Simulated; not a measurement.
# N8, r2SCAN: a self-consistent calculation at fixed positions

Program: an electronic-structure code (development build), plane waves with its own PAW datasets. The cell is strained, with displaced atoms. It was generated, and needn't be a real material.

## Input

Lengths are in Å, energies in eV and positions fractional. Keys for the starting density, mixing and convergence are left out.

```yaml
crystal:
  lattice:
    - [5.71125954, 0.03019168, -0.06570175]
    - [0.03019168, 5.71298443, -0.00874373]
    - [-0.06570175, -0.00874373, 5.7369898]
  atoms:
    - { symbol: "N", position: [0.03949642, 0.04696389, 0.04627548] }
    - { symbol: "N", position: [0.44751491, 0.95056577, 0.5592793] }
    - { symbol: "N", position: [0.55938517, 0.44283546, 0.95102524] }
    - { symbol: "N", position: [0.94554463, 0.54677862, 0.44427901] }
    - { symbol: "N", position: [0.94713383, 0.93508191, 0.96091898] }
    - { symbol: "N", position: [0.56116329, 0.06597358, 0.44205385] }
    - { symbol: "N", position: [0.43206461, 0.5540578, 0.05997869] }
    - { symbol: "N", position: [0.04753594, 0.42315462, 0.55406792] }
kpoints:
  mp_grid: { grid: [3, 3, 3], shift: [0.0, 0.0, 0.5] }
magnetization:
  spin_polarized: false
scf:
  occupations: { method: fermi_dirac }
  lower_state_search: "off"
hamiltonian:
  pseudopotentials: { kind: paw }
  xc: r2scan
basis:
  ecutwfc: 500
```

## Result

- Free energy: -3076.2150 eV per cell, -384.5269 eV per atom (its zero depends on the PAW datasets)
- Energy extrapolated to zero smearing: -3076.2150 eV per cell
- Valence electrons: 40
- k-points at the start of the run: 14
- Spin: not polarised

Electrons near each atom are the smooth valence density's integral over a sphere (radii in Å: N 1.02). The spheres may overlap, only waves up to 11 Å⁻¹ are summed, and the values aren't ionic charges.

| Atom | Electrons |
|---|---|
| N 1 | 6.11 |
| N 2 | 5.31 |
| N 3 | 5.33 |
| N 4 | 5.53 |
| N 5 | 6.11 |
| N 6 | 5.31 |
| N 7 | 5.33 |
| N 8 | 5.53 |

Long-wave Fourier components of the smooth valence density, as its integral over the cell times exp(-iG·r), in electrons:

| h k l | d, Å | Re | Im |
|---|---|---|---|
| 0 0 1 | 5.736 | 0.33 | -0.49 |
| 0 1 0 | 5.713 | 0.11 | -0.81 |
| 1 0 0 | 5.710 | 0.51 | 0.54 |
| 1 0 -1 | 4.094 | 0.17 | -0.10 |
| 1 1 0 | 4.060 | 0.42 | 0.44 |
| 0 1 -1 | 4.053 | 0.03 | 1.06 |
| 0 1 1 | 4.042 | 0.36 | 1.57 |
| 1 -1 0 | 4.017 | -0.11 | 0.21 |
| 1 0 1 | 4.001 | 0.54 | -0.22 |
| 1 1 -1 | 3.343 | 22.4 | 1.73 |
| 1 -1 -1 | 3.313 | 22.7 | -0.11 |
| 1 1 1 | 3.285 | 23.8 | 0.59 |
| 1 -1 1 | 3.269 | 22.8 | -0.45 |
| 0 0 2 | 2.868 | 19.4 | -0.56 |

This state isn't known to be the ground state.
